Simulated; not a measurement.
# Os2F4, a composed functional: a self-consistent calculation at fixed positions

Program: an electronic-structure code (development build), plane waves with its own PAW datasets. The cell is a known structure type with other elements put in, at an estimated volume. It was generated, and needn't be a real material.

## Input

Lengths are in Å, energies in eV and positions fractional. Keys for the starting density, mixing and convergence are left out.

```yaml
crystal:
  lattice:
    - [4.63166945, 0.0, 0.0]
    - [0.0, 4.63166945, 0.0]
    - [0.0, 0.0, 3.08571132]
  atoms:
    - { symbol: Os, position: [0.0, 0.0, 0.0] }
    - { symbol: Os, position: [0.5, 0.5, 0.5] }
    - { symbol: F, position: [0.303, 0.303, 0.0] }
    - { symbol: F, position: [0.197, 0.803, 0.5] }
    - { symbol: F, position: [0.697, 0.697, 0.0] }
    - { symbol: F, position: [0.803, 0.197, 0.5] }
kpoints:
  mp_grid: { grid: [4, 4, 6], shift: [0.0, 0.0, 0.0] }
magnetization:
  spin_polarized: false
scf:
  occupations: { method: fermi_dirac, width: 0.0323 }
  lower_state_search: "off"
hamiltonian:
  pseudopotentials: { kind: paw }
  xc: { exchange: { rpw86: 0.14, rpbe: 0.86 }, correlation: pbesol }
basis:
  ecutwfc: 420
```

## Result

- Free energy: -26081.8926 eV per cell, -4346.9821 eV per atom (its zero depends on the PAW datasets)
- Energy extrapolated to zero smearing: -26081.8924 eV per cell
- Valence electrons: 60
- k-points at the start of the run: 24
- Spin: not polarised

Electrons near each atom are the smooth valence density's integral over a sphere (radii in Å: Os 1.40, F 0.96). The spheres may overlap, only waves up to 11 Å⁻¹ are summed, and the values aren't ionic charges.

| Atom | Electrons |
|---|---|
| Os 1 | 15.43 |
| Os 2 | 15.43 |
| F 3 | 6.87 |
| F 4 | 6.87 |
| F 5 | 6.87 |
| F 6 | 6.87 |

Long-wave Fourier components of the smooth valence density, as its integral over the cell times exp(-iG·r), in electrons:

| h k l | d, Å | Re | Im |
|---|---|---|---|
| 1 1 0 | 3.275 | 22.1 | 0.00 |
| 1 -1 0 | 3.275 | 22.1 | 0.00 |
| 0 1 1 | 2.568 | 9.09 | 0.00 |
| 0 1 -1 | 2.568 | 9.09 | 0.00 |
| 1 0 1 | 2.568 | 9.09 | 0.00 |
| 1 0 -1 | 2.568 | 9.09 | 0.00 |
| 0 2 0 | 2.316 | -0.87 | 0.00 |
| 2 0 0 | 2.316 | -0.87 | 0.00 |
| 1 1 1 | 2.246 | -15.7 | 0.00 |
| 1 1 -1 | 2.246 | -15.7 | 0.00 |
| 1 -1 1 | 2.246 | 15.7 | 0.00 |
| 1 -1 -1 | 2.246 | 15.7 | 0.00 |
| 1 2 0 | 2.071 | 9.58 | 0.00 |
| 1 -2 0 | 2.071 | -9.58 | 0.00 |

This state isn't known to be the ground state.
